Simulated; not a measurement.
# Ti10Rh2Sb4, PBE: a self-consistent calculation at fixed positions

Program: an electronic-structure code (development build), plane waves with its own PAW datasets. The cell is disordered. It was generated, and needn't be a real material.

## Input

Lengths are in Å, energies in eV and positions fractional. Keys for the starting density, mixing and convergence are left out.

```yaml
crystal:
  lattice:
    - [7.071884, -0.008306, -0.274725]
    - [1.302149, 7.422256, -0.568515]
    - [-1.608524, 1.349674, 6.295826]
  atoms:
    - { symbol: Ti, position: [0.573193, 0.925107, 0.25537] }
    - { symbol: Ti, position: [0.644349, 0.812602, 0.73685] }
    - { symbol: Ti, position: [0.35379, 0.309391, 0.195646] }
    - { symbol: Ti, position: [0.650289, 0.50284, 0.513111] }
    - { symbol: Ti, position: [0.251067, 0.928341, 0.877379] }
    - { symbol: Ti, position: [0.741278, 0.210013, 0.115586] }
    - { symbol: Ti, position: [0.94968, 0.722542, 0.538174] }
    - { symbol: Ti, position: [0.93753, 0.458919, 0.926706] }
    - { symbol: Ti, position: [0.285596, 0.773835, 0.399992] }
    - { symbol: Ti, position: [0.505484, 0.572879, 0.989524] }
    - { symbol: Rh, position: [0.296034, 0.449483, 0.631116] }
    - { symbol: Rh, position: [0.250044, 0.120903, 0.504725] }
    - { symbol: Sb, position: [0.604427, 0.180639, 0.697656] }
    - { symbol: Sb, position: [0.90419, 0.08799, 0.55181] }
    - { symbol: Sb, position: [0.951, 0.88826, 0.054197] }
    - { symbol: Sb, position: [0.966084, 0.416622, 0.350079] }
kpoints:
  mp_grid: { grid: [3, 3, 3], shift: [0.0, 0.5, 0.5] }
magnetization:
  spin_polarized: false
scf:
  occupations: { method: fermi_dirac }
  lower_state_search: "off"
hamiltonian:
  pseudopotentials: { kind: paw }
  xc: pbe
basis:
  ecutwfc: 420
```

## Result

- Free energy: -63736.9206 eV per cell, -3983.5575 eV per atom (its zero depends on the PAW datasets)
- Energy extrapolated to zero smearing: -63736.5137 eV per cell
- Valence electrons: 214
- k-points at the start of the run: 14
- Spin: not polarised

Electrons near each atom are the smooth valence density's integral over a sphere (radii in Å: Ti 1.40, Rh 1.40, Sb 1.40). The spheres may overlap, only waves up to 11 Å⁻¹ are summed, and the values aren't ionic charges.

| Atom | Electrons |
|---|---|
| Ti 1 | 10.71 |
| Ti 2 | 10.87 |
| Ti 3 | 10.65 |
| Ti 4 | 10.85 |
| Ti 5 | 10.72 |
| Ti 6 | 11.01 |
| Ti 7 | 10.88 |
| Ti 8 | 10.68 |
| Ti 9 | 10.77 |
| Ti 10 | 10.68 |
| Rh 11 | 16.27 |
| Rh 12 | 16.41 |
| Sb 13 | 13.47 |
| Sb 14 | 13.44 |
| Sb 15 | 13.27 |
| Sb 16 | 13.44 |

Long-wave Fourier components of the smooth valence density, as its integral over the cell times exp(-iG·r), in electrons:

| h k l | d, Å | Re | Im |
|---|---|---|---|
| 0 1 0 | 7.365 | 3.26 | -10.2 |
| 1 0 0 | 6.648 | -1.12 | 2.86 |
| 0 0 1 | 6.307 | -29.0 | 6.15 |
| 1 1 0 | 5.539 | 2.26 | 4.77 |
| 1 0 -1 | 5.467 | -3.16 | 22.0 |
| 0 1 1 | 5.170 | -2.91 | 9.95 |
| 1 -1 0 | 4.494 | 2.98 | -1.37 |
| 1 1 -1 | 4.491 | 17.8 | -1.44 |
| 0 1 -1 | 4.484 | 6.06 | 9.76 |
| 1 -1 -1 | 4.296 | -8.00 | -10.8 |
| 1 0 1 | 4.014 | -5.24 | 6.52 |
| 1 1 1 | 3.896 | 4.63 | 5.20 |
| 0 2 0 | 3.683 | 11.1 | 14.6 |
| 1 2 0 | 3.548 | 16.3 | 4.06 |

This state isn't known to be the ground state.
